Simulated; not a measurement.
# F6NaBi2Rh, a composed functional: a self-consistent calculation at fixed positions

Program: an electronic-structure code (development build), plane waves with its own PAW datasets. The cell is a known structure type with other elements put in, at an estimated volume. It was generated, and needn't be a real material.

## Input

Lengths are in Å, energies in eV and positions fractional. Keys for the starting density, mixing and convergence are left out.

```yaml
crystal:
  lattice:
    - [0.0, 4.326784, 4.326784]
    - [4.326784, 0.0, 4.326784]
    - [4.326784, 4.326784, 0.0]
  atoms:
    - { symbol: F, position: [0.767, 0.233, 0.233] }
    - { symbol: F, position: [0.233, 0.767, 0.233] }
    - { symbol: F, position: [0.233, 0.767, 0.767] }
    - { symbol: F, position: [0.767, 0.233, 0.767] }
    - { symbol: F, position: [0.233, 0.233, 0.767] }
    - { symbol: F, position: [0.767, 0.767, 0.233] }
    - { symbol: Na, position: [0.5, 0.5, 0.5] }
    - { symbol: Bi, position: [0.25, 0.25, 0.25] }
    - { symbol: Bi, position: [0.75, 0.75, 0.75] }
    - { symbol: Rh, position: [0.0, 0.0, 0.0] }
kpoints:
  mp_grid: { grid: [4, 4, 4], shift: [0.0, 0.0, 0.0] }
magnetization:
  spin_polarized: false
scf:
  occupations: { method: cold, width: 0.0102 }
  lower_state_search: "off"
hamiltonian:
  pseudopotentials: { kind: paw }
  xc:
    exchange: { pbe: { weight: 1.0, kappa: 0.534, mu: 0.2786 } }
    correlation: lda
basis:
  ecutwfc: 420
```

## Result

- Free energy: -38052.3030 eV per cell, -3805.2303 eV per atom (its zero depends on the PAW datasets)
- Energy extrapolated to zero smearing: -38052.3029 eV per cell
- Valence electrons: 98
- k-points at the start of the run: 8
- Spin: not polarised

Electrons near each atom are the smooth valence density's integral over a sphere (radii in Å: F 0.96, Na 1.40, Bi 1.40, Rh 1.40). The spheres may overlap, only waves up to 11 Å⁻¹ are summed, and the values aren't ionic charges.

| Atom | Electrons |
|---|---|
| F 1 | 6.69 |
| F 2 | 6.69 |
| F 3 | 6.69 |
| F 4 | 6.69 |
| F 5 | 6.69 |
| F 6 | 6.69 |
| Na 7 | 8.39 |
| Bi 8 | 12.51 |
| Bi 9 | 12.51 |
| Rh 10 | 16.46 |

Long-wave Fourier components of the smooth valence density, as its integral over the cell times exp(-iG·r), in electrons:

| h k l | d, Å | Re | Im |
|---|---|---|---|
| 0 0 1 | 4.996 | 10.3 | 0.00 |
| 0 1 0 | 4.996 | 10.3 | 0.00 |
| 1 0 0 | 4.996 | 10.3 | 0.00 |
| 1 1 1 | 4.996 | 10.3 | 0.00 |
| 0 1 1 | 4.327 | 12.5 | 0.00 |
| 1 0 1 | 4.327 | 12.5 | 0.00 |
| 1 1 0 | 4.327 | 12.5 | 0.00 |
| 1 2 1 | 3.059 | 22.8 | 0.00 |
| 2 1 1 | 3.059 | 22.8 | 0.00 |
| 0 1 -1 | 3.059 | 22.8 | 0.00 |
| 1 0 -1 | 3.059 | 22.8 | 0.00 |
| 1 1 2 | 3.059 | 22.8 | 0.00 |
| 1 -1 0 | 3.059 | 22.8 | 0.00 |
| 1 1 -1 | 2.609 | 2.06 | 0.00 |

This state isn't known to be the ground state.
